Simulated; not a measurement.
# Ca2Mg4Sb4, a composed functional: a self-consistent calculation at fixed positions

Program: an electronic-structure code (development build), plane waves with its own PAW datasets. The cell is strained, with displaced atoms. It was generated, and needn't be a real material.

## Input

Lengths are in Å, energies in eV and positions fractional. Keys for the starting density, mixing and convergence are left out.

```yaml
crystal:
  lattice:
    - [7.179237, 4.096874, -0.115193]
    - [-2.362487, 4.043888, -0.068153]
    - [-0.038258, -0.150096, 7.762844]
  atoms:
    - { symbol: Ca, position: [0.993542, 0.021799, 0.993731] }
    - { symbol: Ca, position: [0.512293, 0.499625, 0.994774] }
    - { symbol: Mg, position: [0.160417, 0.514105, 0.628545] }
    - { symbol: Mg, position: [0.668476, 0.991734, 0.648035] }
    - { symbol: Mg, position: [0.335882, 0.008788, 0.367089] }
    - { symbol: Mg, position: [0.835078, 0.476485, 0.348198] }
    - { symbol: Sb, position: [0.158818, 0.49479, 0.246516] }
    - { symbol: Sb, position: [0.634696, 0.99633, 0.243239] }
    - { symbol: Sb, position: [0.3377, 0.984597, 0.73752] }
    - { symbol: Sb, position: [0.831148, 0.504029, 0.739431] }
kpoints:
  mp_grid: { grid: [2, 4, 3], shift: [0.5, 0.5, 0.0] }
magnetization:
  spin_polarized: false
scf:
  occupations: { method: gaussian, width: 0.1437 }
  lower_state_search: "off"
hamiltonian:
  pseudopotentials: { kind: paw }
  xc:
    exchange: { pbe: { weight: 1.0, kappa: 1.088, mu: 0.1844 } }
    correlation: pbesol
basis:
  ecutwfc: 420
```

## Result

- Free energy: -37187.1316 eV per cell, -3718.7132 eV per atom (its zero depends on the PAW datasets)
- Energy extrapolated to zero smearing: -37187.1316 eV per cell
- Valence electrons: 120
- k-points at the start of the run: 12
- Spin: not polarised

Electrons near each atom are the smooth valence density's integral over a sphere (radii in Å: Ca 1.40, Mg 1.40, Sb 1.40). The spheres may overlap, only waves up to 11 Å⁻¹ are summed, and the values aren't ionic charges.

| Atom | Electrons |
|---|---|
| Ca 1 | 8.32 |
| Ca 2 | 8.34 |
| Mg 3 | 8.86 |
| Mg 4 | 8.88 |
| Mg 5 | 8.91 |
| Mg 6 | 8.82 |
| Sb 7 | 13.24 |
| Sb 8 | 13.27 |
| Sb 9 | 13.26 |
| Sb 10 | 13.28 |

Long-wave Fourier components of the smooth valence density, as the integral over the cell of the density times exp(-iG·r), in electrons:

| h k l | d, Å | Re | Im |
|---|---|---|---|
| 1 0 0 | 8.263 | -1.81 | 0.31 |
| 0 0 1 | 7.758 | -6.95 | 0.26 |
| 1 0 -1 | 5.737 | 1.35 | 1.72 |
| 1 0 1 | 5.578 | -1.96 | 3.22 |
| 0 1 0 | 4.682 | -0.02 | -0.21 |
| 2 0 0 | 4.131 | -18.3 | -2.32 |
| 1 -1 0 | 4.092 | -28.3 | 0.22 |
| 0 1 -1 | 4.061 | 3.53 | -1.96 |
| 1 1 0 | 4.055 | -26.0 | -3.61 |
| 0 1 1 | 3.958 | -3.55 | 0.32 |
| 0 0 2 | 3.879 | -35.5 | -3.68 |
| 2 0 -1 | 3.690 | 40.0 | 1.86 |
| 1 1 -1 | 3.652 | 8.64 | -2.83 |
| 1 -1 1 | 3.637 | 37.9 | 4.00 |

This state isn't known to be the ground state.
